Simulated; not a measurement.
# Se4Cu2Al2, PBE: a self-consistent calculation at fixed positions

Program: an electronic-structure code (development build), plane waves with its own PAW datasets. The cell is strained, with displaced atoms. It was generated, and needn't be a real material.

## Input

Lengths are in Å, energies in eV and positions fractional. Keys for the starting density, mixing and convergence are left out.

```yaml
crystal:
  lattice:
    - [0.053531, 5.478694, 0.065937]
    - [5.475643, 0.053531, 0.081943]
    - [2.68492, 2.702006, -5.628759]
  atoms:
    - { symbol: Se, position: [0.366762, 0.375355, 0.762301] }
    - { symbol: Se, position: [0.618677, 0.107458, 0.267583] }
    - { symbol: Se, position: [0.88747, 0.864735, 0.722652] }
    - { symbol: Se, position: [0.134217, 0.612976, 0.230684] }
    - { symbol: Cu, position: [0.001041, 0.015836, 0.993964] }
    - { symbol: Cu, position: [0.757332, 0.247197, 0.491487] }
    - { symbol: Al, position: [0.503266, 0.479834, 0.99999] }
    - { symbol: Al, position: [0.238485, 0.756864, 0.506175] }
kpoints:
  mp_grid: { grid: [4, 4, 3], shift: [0.5, 0.0, 0.5] }
magnetization:
  spin_polarized: false
scf:
  occupations: { method: fermi_dirac }
  lower_state_search: "off"
hamiltonian:
  pseudopotentials: { kind: paw }
  xc: pbe
basis:
  ecutwfc: 420
```

## Result

- Free energy: -36205.8916 eV per cell, -4525.7365 eV per atom (its zero depends on the PAW datasets)
- Energy extrapolated to zero smearing: -36205.8916 eV per cell
- Valence electrons: 108
- k-points at the start of the run: 24
- Spin: not polarised

Electrons near each atom are the smooth valence density's integral over a sphere (radii in Å: Se 1.40, Cu 1.40, Al 1.40). The spheres may overlap, only waves up to 11 Å⁻¹ are summed, and the values aren't ionic charges.

| Atom | Electrons |
|---|---|
| Se 1 | 15.28 |
| Se 2 | 15.27 |
| Se 3 | 15.32 |
| Se 4 | 15.20 |
| Cu 5 | 18.56 |
| Cu 6 | 18.66 |
| Al 7 | 2.32 |
| Al 8 | 2.42 |

Long-wave Fourier components of the smooth valence density, as the integral over the cell of the density times exp(-iG·r), in electrons:

| h k l | d, Å | Re | Im |
|---|---|---|---|
| 0 0 1 | 5.700 | -1.16 | -0.27 |
| 0 1 0 | 4.990 | 15.4 | -16.4 |
| 1 0 0 | 4.981 | 16.7 | 13.2 |
| 1 0 1 | 4.893 | 15.7 | -17.4 |
| 0 1 1 | 4.880 | 9.27 | 12.7 |
| 1 1 1 | 3.909 | -0.01 | -0.74 |
| 1 -1 0 | 3.835 | -0.03 | 3.67 |
| 1 1 0 | 3.280 | 29.2 | 44.1 |
| 1 -1 1 | 3.188 | 33.1 | 46.9 |
| 1 -1 -1 | 3.176 | 26.4 | -45.0 |
| 1 1 2 | 3.170 | 35.5 | -43.3 |
| 0 1 -1 | 3.164 | 11.0 | 12.8 |
| 1 0 -1 | 3.156 | 12.2 | -20.5 |
| 1 0 2 | 3.089 | 13.6 | 9.78 |

This state isn't known to be the ground state.
